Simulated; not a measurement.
# V2Cd2O8, a composed functional +U: a self-consistent calculation at fixed positions

Program: an electronic-structure code (development build), plane waves with its own PAW datasets. The cell is a known structure type with other elements put in, at an estimated volume. It was generated, and needn't be a real material.

## Input

Lengths are in Å, energies in eV and positions fractional. Keys for the starting density, mixing and convergence are left out.

```yaml
crystal:
  lattice:
    - [0.0, 5.16254364, 0.0]
    - [5.16254364, 0.0, 0.0]
    - [2.58127233, 2.58127233, -5.60510502]
  atoms:
    - { symbol: V, position: [0.375, 0.125, 0.75] }
    - { symbol: V, position: [0.625, 0.875, 0.25] }
    - { symbol: Cd, position: [0.875, 0.625, 0.75] }
    - { symbol: Cd, position: [0.125, 0.375, 0.25] }
    - { symbol: O, position: [0.1331, 0.2821, 0.9158] }
    - { symbol: O, position: [0.7821, 0.9511, 0.4158] }
    - { symbol: O, position: [0.4511, 0.8021, 0.9158] }
    - { symbol: O, position: [0.3021, 0.6331, 0.4158] }
    - { symbol: O, position: [0.8669, 0.7179, 0.0842] }
    - { symbol: O, position: [0.2179, 0.0489, 0.5842] }
    - { symbol: O, position: [0.5489, 0.1979, 0.0842] }
    - { symbol: O, position: [0.6979, 0.3669, 0.5842] }
  symmetry: { detect: false, time_reversal: true }
kpoints:
  mp_grid: { grid: [4, 4, 3], shift: [0.0, 0.0, 0.0] }
magnetization:
  spin_polarized: true
scf:
  occupations: { method: fermi_dirac }
  lower_state_search: "off"
hamiltonian:
  pseudopotentials: { kind: paw }
  xc:
    exchange: { pbe: { weight: 1.0, kappa: 0.537, mu: 0.1447 } }
    correlation: { pbe: 1.0 }
  hubbard:
    projectors: all-electron-ortho-atomic
    sites: [{ species: V, l: d, u: 4.8, j: 0.8 }]
basis:
  ecutwfc: 420
```

## Result

- Free energy: -26626.8243 eV per cell, -2218.9020 eV per atom (its zero depends on the PAW datasets)
- Energy extrapolated to zero smearing: -26626.7099 eV per cell
- Valence electrons: 114
- k-points at the start of the run: 26
- Spin: collinear
- Total spin moment of the cell: about 1.9 μB

Electrons near each atom are the smooth valence density's integral over a sphere (radii in Å: V 1.40, Cd 1.40, O 0.95). The spheres may overlap, only waves up to 11 Å⁻¹ are summed, and the values aren't ionic charges. The spin moments are the program's own, from other spheres that don't overlap.

| Atom | Electrons | Spin moment, μB |
|---|---|---|
| V 1 | 14.19 | -0.14 |
| V 2 | 14.19 | -0.14 |
| Cd 3 | 18.50 | 0.02 |
| Cd 4 | 18.50 | 0.02 |
| O 5 | 5.59 | 0.24 |
| O 6 | 5.59 | 0.24 |
| O 7 | 5.59 | 0.24 |
| O 8 | 5.59 | 0.24 |
| O 9 | 5.59 | 0.24 |
| O 10 | 5.59 | 0.24 |
| O 11 | 5.59 | 0.24 |
| O 12 | 5.59 | 0.24 |

Long-wave Fourier components of the smooth valence density, as its integral over the cell times exp(-iG·r), in electrons:

| h k l | d, Å | Re | Im |
|---|---|---|---|
| 0 1 1 | 4.689 | -4.54 | 0.00 |
| 1 0 1 | 4.689 | -4.54 | 0.00 |
| 0 1 0 | 4.689 | -4.54 | 0.00 |
| 1 0 0 | 4.689 | 4.54 | 0.00 |
| 1 1 2 | 3.059 | 44.2 | 0.00 |
| 1 -1 1 | 3.059 | 44.2 | 0.00 |
| 1 -1 -1 | 3.059 | -44.2 | 0.00 |
| 1 1 0 | 3.059 | -44.2 | 0.00 |
| 0 1 2 | 3.027 | 1.44 | 0.00 |
| 1 0 2 | 3.027 | -1.44 | 0.00 |
| 0 1 -1 | 3.027 | 1.44 | 0.00 |
| 1 0 -1 | 3.027 | 1.44 | 0.00 |
| 0 0 2 | 2.803 | -24.6 | 0.00 |
| 0 2 1 | 2.581 | 16.4 | 0.00 |

This state isn't known to be the ground state.
